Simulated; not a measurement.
# Bi2SmBrO4, PBE: a self-consistent calculation at fixed positions

Program: an electronic-structure code (development build), plane waves with its own PAW datasets. The cell is a known structure type with other elements put in, then strained and with its atoms displaced. It was generated, and needn't be a real material.

## Input

Lengths are in Å, energies in eV and positions fractional. Keys for the starting density, mixing and convergence are left out.

```yaml
crystal:
  lattice:
    - [3.993188, -0.034931, -0.001223]
    - [-0.034931, 3.969162, -0.017835]
    - [-0.002868, -0.041812, 9.300964]
  atoms:
    - { symbol: Bi, position: [0.473338, 0.57283, 0.710988] }
    - { symbol: Bi, position: [0.491557, 0.544768, 0.249223] }
    - { symbol: Sm, position: [0.988265, 0.978339, 0.978189] }
    - { symbol: Br, position: [0.053989, 0.031664, 0.478896] }
    - { symbol: O, position: [0.4791, 0.003375, 0.842728] }
    - { symbol: O, position: [0.015453, 0.47331, 0.830204] }
    - { symbol: O, position: [0.520706, 0.031248, 0.163218] }
    - { symbol: O, position: [0.043758, 0.536904, 0.165449] }
kpoints:
  mp_grid: { grid: [5, 5, 2], shift: [0.5, 0.0, 0.5] }
magnetization:
  spin_polarized: false
scf:
  occupations: { method: fermi_dirac }
  lower_state_search: "off"
hamiltonian:
  pseudopotentials: { kind: paw }
  xc: pbe
basis:
  ecutwfc: 420
```

## Result

- Free energy: -38089.7678 eV per cell, -4761.2210 eV per atom (its zero depends on the PAW datasets)
- Energy extrapolated to zero smearing: -38089.3990 eV per cell
- Valence electrons: 77
- k-points at the start of the run: 25
- Spin: not polarised

Electrons near each atom are the smooth valence density's integral over a sphere (radii in Å: Bi 1.40, Sm 1.40, Br 1.40, O 0.95). The spheres may overlap, only waves up to 11 Å⁻¹ are summed, and the values aren't ionic charges.

| Atom | Electrons |
|---|---|
| Bi 1 | 12.71 |
| Bi 2 | 13.04 |
| Sm 3 | 13.65 |
| Br 4 | 6.04 |
| O 5 | 5.69 |
| O 6 | 5.65 |
| O 7 | 5.70 |
| O 8 | 5.74 |

Long-wave Fourier components of the smooth valence density, as its integral over the cell times exp(-iG·r), in electrons:

| h k l | d, Å | Re | Im |
|---|---|---|---|
| 0 0 1 | 9.301 | 17.0 | 0.63 |
| 0 0 2 | 4.650 | -14.7 | -0.73 |
| 1 0 0 | 3.993 | -4.94 | -4.70 |
| 0 1 0 | 3.969 | -3.34 | 6.92 |
| 1 0 -1 | 3.670 | 7.21 | -0.23 |
| 1 0 1 | 3.668 | 9.45 | 3.09 |
| 0 1 -1 | 3.662 | 9.52 | -0.84 |
| 0 1 1 | 3.638 | 8.13 | 2.37 |
| 0 0 3 | 3.100 | -7.67 | 4.70 |
| 0 1 -2 | 3.032 | 23.4 | -11.1 |
| 1 0 -2 | 3.030 | 25.4 | -4.66 |
| 1 0 2 | 3.028 | 24.9 | 8.59 |
| 0 1 2 | 3.005 | 27.8 | 2.44 |
| 1 -1 0 | 2.840 | 6.43 | 6.20 |

This state isn't known to be the ground state.
